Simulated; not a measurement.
# Mn2Cr2F10, LDA: a self-consistent calculation at fixed positions

Program: an electronic-structure code (development build), plane waves with its own PAW datasets. The cell is disordered. It was generated, and needn't be a real material.

## Input

Lengths are in Å, energies in eV and positions fractional. Keys for the starting density, mixing and convergence are left out.

```yaml
crystal:
  lattice:
    - [6.535612, 0.469015, -0.954061]
    - [-0.753223, 5.74008, -0.355852]
    - [-0.420024, 1.331527, 4.927657]
  atoms:
    - { symbol: Mn, position: [0.377987, 0.991316, 0.929514] }
    - { symbol: Mn, position: [0.930449, 0.921981, 0.429217] }
    - { symbol: Cr, position: [0.588971, 0.362318, 0.271324] }
    - { symbol: Cr, position: [0.145133, 0.552775, 0.210091] }
    - { symbol: F, position: [0.981097, 0.258465, 0.934026] }
    - { symbol: F, position: [0.712392, 0.767401, 0.03635] }
    - { symbol: F, position: [0.972788, 0.928636, 0.945073] }
    - { symbol: F, position: [0.637816, 0.66679, 0.569752] }
    - { symbol: F, position: [0.505116, 0.40312, 0.758385] }
    - { symbol: F, position: [0.797199, 0.508337, 0.907433] }
    - { symbol: F, position: [0.361951, 0.727975, 0.588765] }
    - { symbol: F, position: [0.098867, 0.257785, 0.625932] }
    - { symbol: F, position: [0.753882, 0.120257, 0.722648] }
    - { symbol: F, position: [0.130862, 0.562203, 0.711074] }
kpoints:
  mp_grid: { grid: [3, 3, 4], shift: [0.5, 0.5, 0.0] }
magnetization:
  spin_polarized: false
scf:
  occupations: { method: fermi_dirac, width: 0.0262 }
  lower_state_search: "off"
hamiltonian:
  pseudopotentials: { kind: paw }
  xc: lda
basis:
  ecutwfc: 420
```

## Result

- Free energy: -22227.6321 eV per cell, -1587.6880 eV per atom (its zero depends on the PAW datasets)
- Energy extrapolated to zero smearing: -22227.5713 eV per cell
- Valence electrons: 128
- k-points at the start of the run: 19
- Spin: not polarised

Electrons near each atom are the smooth valence density's integral over a sphere (radii in Å: Mn 1.40, Cr 1.40, F 0.96). The spheres may overlap, only waves up to 11 Å⁻¹ are summed, and the values aren't ionic charges.

| Atom | Electrons |
|---|---|
| Mn 1 | 13.52 |
| Mn 2 | 13.51 |
| Cr 3 | 12.41 |
| Cr 4 | 12.46 |
| F 5 | 6.51 |
| F 6 | 6.52 |
| F 7 | 6.54 |
| F 8 | 6.50 |
| F 9 | 6.54 |
| F 10 | 6.50 |
| F 11 | 6.51 |
| F 12 | 6.54 |
| F 13 | 6.53 |
| F 14 | 6.53 |

Long-wave Fourier components of the smooth valence density, as its integral over the cell times exp(-iG·r), in electrons:

| h k l | d, Å | Re | Im |
|---|---|---|---|
| 1 0 0 | 6.486 | 7.85 | 5.96 |
| 0 1 0 | 5.672 | -5.95 | 4.70 |
| 0 0 1 | 4.912 | 6.75 | 13.7 |
| 1 0 -1 | 4.346 | -3.06 | 1.62 |
| 1 -1 0 | 4.286 | 5.01 | 1.58 |
| 1 1 0 | 4.254 | 9.76 | 5.12 |
| 0 1 1 | 4.155 | 8.56 | 2.53 |
| 1 -1 -1 | 3.806 | -4.38 | -8.32 |
| 1 0 1 | 3.592 | 0.55 | -2.02 |
| 0 1 -1 | 3.388 | -0.46 | -11.4 |
| 1 1 1 | 3.255 | 0.88 | -15.5 |
| 2 0 0 | 3.243 | 9.68 | -6.28 |
| 1 1 -1 | 3.178 | -33.6 | -7.06 |
| 2 0 -1 | 2.988 | 8.85 | 11.0 |

This state isn't known to be the ground state.
